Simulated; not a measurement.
# H8N4Na4, PBE: a self-consistent calculation at fixed positions

Program: an electronic-structure code (development build), plane waves with its own PAW datasets. The cell is strained, with displaced atoms. It was generated, and needn't be a real material.

## Input

Lengths are in Å, energies in eV and positions fractional. Keys for the starting density, mixing and convergence are left out.

```yaml
crystal:
  lattice:
    - [-4.369296, -0.001524, 3.913365]
    - [4.375109, 0.016805, 3.919818]
    - [0.013615, 5.113563, 3.926502]
  atoms:
    - { symbol: H, position: [0.334709, 0.417757, 0.881861] }
    - { symbol: H, position: [0.311849, 0.223784, 0.099921] }
    - { symbol: H, position: [0.582986, 0.661406, 0.112175] }
    - { symbol: H, position: [0.777972, 0.705212, 0.884292] }
    - { symbol: H, position: [0.404706, 0.823723, 0.62314] }
    - { symbol: H, position: [0.448612, 0.028389, 0.385647] }
    - { symbol: H, position: [0.169724, 0.587926, 0.383213] }
    - { symbol: H, position: [0.973075, 0.545958, 0.61522] }
    - { symbol: "N", position: [0.237315, 0.231694, 0.000425] }
    - { symbol: "N", position: [0.769062, 0.758093, 0.000582] }
    - { symbol: "N", position: [0.498769, 0.017831, 0.495459] }
    - { symbol: "N", position: [0.974722, 0.485861, 0.502968] }
    - { symbol: Na, position: [0.864364, 0.860951, 0.286783] }
    - { symbol: Na, position: [0.131384, 0.146641, 0.718716] }
    - { symbol: Na, position: [0.897666, 0.400786, 0.20064] }
    - { symbol: Na, position: [0.593237, 0.114563, 0.79114] }
kpoints:
  mp_grid: { grid: [4, 4, 4], shift: [0.0, 0.0, 0.0] }
magnetization:
  spin_polarized: false
scf:
  occupations: { method: fermi_dirac }
  lower_state_search: "off"
hamiltonian:
  pseudopotentials: { kind: paw }
  xc: pbe
basis:
  ecutwfc: 420
```

## Result

- Free energy: -7611.4441 eV per cell, -475.7153 eV per atom (its zero depends on the PAW datasets)
- Energy extrapolated to zero smearing: -7611.4441 eV per cell
- Valence electrons: 64
- k-points at the start of the run: 36
- Spin: not polarised

Electrons near each atom are the smooth valence density's integral over a sphere (radii in Å: H 0.66, N 1.02, Na 1.40). The spheres may overlap, only waves up to 11 Å⁻¹ are summed, and the values aren't ionic charges.

| Atom | Electrons |
|---|---|
| H 1 | 1.09 |
| H 2 | 1.24 |
| H 3 | 1.10 |
| H 4 | 1.22 |
| H 5 | 1.01 |
| H 6 | 1.36 |
| H 7 | 1.00 |
| H 8 | 1.18 |
| N 9 | 5.46 |
| N 10 | 5.44 |
| N 11 | 5.44 |
| N 12 | 5.38 |
| Na 13 | 8.45 |
| Na 14 | 8.46 |
| Na 15 | 8.44 |
| Na 16 | 8.44 |

Long-wave Fourier components of the smooth valence density, as its integral over the cell times exp(-iG·r), in electrons:

| h k l | d, Å | Re | Im |
|---|---|---|---|
| 0 0 1 | 5.106 | 1.11 | 0.20 |
| 0 1 1 | 5.081 | 9.62 | 8.09 |
| 1 0 1 | 5.063 | 9.41 | -8.96 |
| 1 0 0 | 5.063 | 9.73 | 8.50 |
| 0 1 0 | 5.056 | 8.73 | -9.55 |
| 1 -1 0 | 4.372 | 0.08 | -1.87 |
| 1 1 1 | 3.917 | -0.07 | 0.09 |
| 1 -1 -1 | 3.328 | 12.2 | -0.10 |
| 1 -1 1 | 3.314 | 12.0 | -0.02 |
| 1 1 2 | 3.114 | -24.6 | -0.67 |
| 1 1 0 | 3.102 | -23.0 | -0.46 |
| 0 1 2 | 2.948 | -11.3 | 12.9 |
| 1 0 2 | 2.940 | -10.6 | -11.9 |
| 1 0 -1 | 2.939 | -10.9 | 11.5 |

This state isn't known to be the ground state.
